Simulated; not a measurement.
# Nb, r2SCAN: a self-consistent calculation at fixed positions

Program: an electronic-structure code (development build), plane waves with its own PAW datasets. The system is an isolated atom, molecule or cluster in a periodic box.

## Input

Lengths are in Å, energies in eV and positions fractional. Keys for the starting density, mixing and convergence are left out.

```yaml
crystal:
  lattice:
    - [10.835698, 0.0, 0.0]
    - [0.0, 11.106945, 0.0]
    - [0.0, 0.0, 10.962653]
  atoms:
    - { symbol: Nb, position: [0.5, 0.5, 0.5], spin: 5.0 }
kpoints:
  mp_grid: { grid: [1, 1, 1], shift: [0.0, 0.0, 0.0] }
magnetization:
  spin_polarized: true
scf:
  occupations: { method: fermi_dirac }
hamiltonian:
  pseudopotentials: { kind: paw }
  xc: r2scan
basis:
  ecutwfc: 500
```

## Result

- Free energy: -4557.2138 eV per cell, -4557.2138 eV per atom (its zero depends on the PAW datasets)
- Energy extrapolated to zero smearing: -4557.1851 eV per cell
- Valence electrons: 13
- k-points at the start of the run: 1 (the crystal's symmetry wasn't imposed)
- Spin: collinear
- Total spin moment of the cell: about 5.0 μB

Electrons near each atom are the smooth valence density's integral over a sphere (radii in Å: Nb 1.40). The spheres may overlap, only waves up to 11 Å⁻¹ are summed, and the values aren't ionic charges. The spin moments are the program's own, from other spheres that don't overlap.

| Atom | Electrons | Spin moment, μB |
|---|---|---|
| Nb 1 | 11.11 | 5.00 |

Long-wave Fourier components of the smooth valence density, as its integral over the cell times exp(-iG·r), in electrons:

| h k l | d, Å | Re | Im |
|---|---|---|---|
| 0 1 0 | 11.107 | -12.2 | 0.00 |
| 0 0 1 | 10.963 | -12.3 | 0.00 |
| 1 0 0 | 10.836 | -12.2 | 0.00 |
| 0 1 1 | 7.802 | 11.6 | 0.00 |
| 0 1 -1 | 7.802 | 11.6 | 0.00 |
| 1 1 0 | 7.756 | 11.6 | 0.00 |
| 1 -1 0 | 7.756 | 11.6 | 0.00 |
| 1 0 1 | 7.707 | 11.5 | 0.00 |
| 1 0 -1 | 7.707 | 11.6 | 0.00 |
| 1 1 1 | 6.332 | -10.9 | 0.00 |
| 1 1 -1 | 6.332 | -11.0 | 0.00 |
| 1 -1 1 | 6.332 | -10.9 | 0.00 |
| 1 -1 -1 | 6.332 | -11.0 | 0.00 |
| 0 2 0 | 5.553 | 10.4 | 0.00 |

This state isn't known to be the ground state.
